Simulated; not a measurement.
# Mo2, a composed functional: a self-consistent calculation at fixed positions

Program: an electronic-structure code (development build), plane waves with its own PAW datasets. The cell is a known structure type with other elements put in, then strained and with its atoms displaced. It was generated, and needn't be a real material.

## Input

Lengths are in Å, energies in eV and positions fractional. Keys for the starting density, mixing and convergence are left out.

```yaml
crystal:
  lattice:
    - [-0.043596, 3.912391, 3.863935]
    - [1.96472, -1.937518, 1.891492]
    - [2.008751, 1.937735, -1.935305]
  atoms:
    - { symbol: Mo, position: [0.00096, 0.975872, 0.927242], spin: 2.0 }
    - { symbol: Mo, position: [0.507077, 0.560377, 0.45933], spin: 2.0 }
kpoints:
  mp_grid: { grid: [4, 6, 6], shift: [0, 0, 0] }
magnetization:
  spin_polarized: true
scf:
  occupations: { method: fermi_dirac }
hamiltonian:
  pseudopotentials: { kind: paw }
  xc:
    exchange: pbe
    correlation: pbe
    exx: { coeff: 0.443, omega: 0.171 }
basis:
  ecutwfc: 420
```

## Result

- Free energy: -9914.4544 eV per cell, -4957.2272 eV per atom (its zero depends on the PAW datasets)
- Energy extrapolated to zero smearing: -9914.4423 eV per cell
- Valence electrons: 28
- k-points at the start of the run: 76
- Spin: collinear
- Total spin moment of the cell: about 0.0 μB

Electrons near each atom are the smooth valence density's integral over a sphere (radii in Å: Mo 1.40). The spheres may overlap, only waves up to 11 Å⁻¹ are summed, and the values aren't ionic charges. The spin moments are the program's own, from other spheres that don't overlap.

| Atom | Electrons | Spin moment, μB |
|---|---|---|
| Mo 1 | 12.12 | 3.80 |
| Mo 2 | 12.12 | -3.80 |

Long-wave Fourier components of the smooth valence density, as its integral over the cell times exp(-iG·r), in electrons:

| h k l | d, Å | Re | Im |
|---|---|---|---|
| 1 0 0 | 5.498 | 0.01 | 0.45 |
| 0 0 1 | 3.234 | -0.59 | 1.58 |
| 0 1 0 | 3.185 | 0.49 | 4.27 |
| 1 0 -1 | 2.794 | 13.2 | -5.28 |
| 1 0 1 | 2.781 | 13.3 | 4.57 |
| 1 -1 0 | 2.780 | 13.7 | 1.22 |
| 2 0 0 | 2.749 | 13.8 | -0.70 |
| 1 1 0 | 2.732 | 13.2 | -1.85 |
| 0 1 -1 | 2.723 | 12.2 | -6.21 |
| 1 -1 1 | 2.452 | 0.76 | -1.60 |
| 1 1 -1 | 2.428 | 1.05 | 1.95 |
| 2 -1 0 | 2.102 | 0.14 | -2.17 |
| 2 0 -1 | 2.100 | -0.23 | -0.54 |
| 2 0 1 | 2.089 | -0.39 | 1.24 |

This state isn't known to be the ground state.
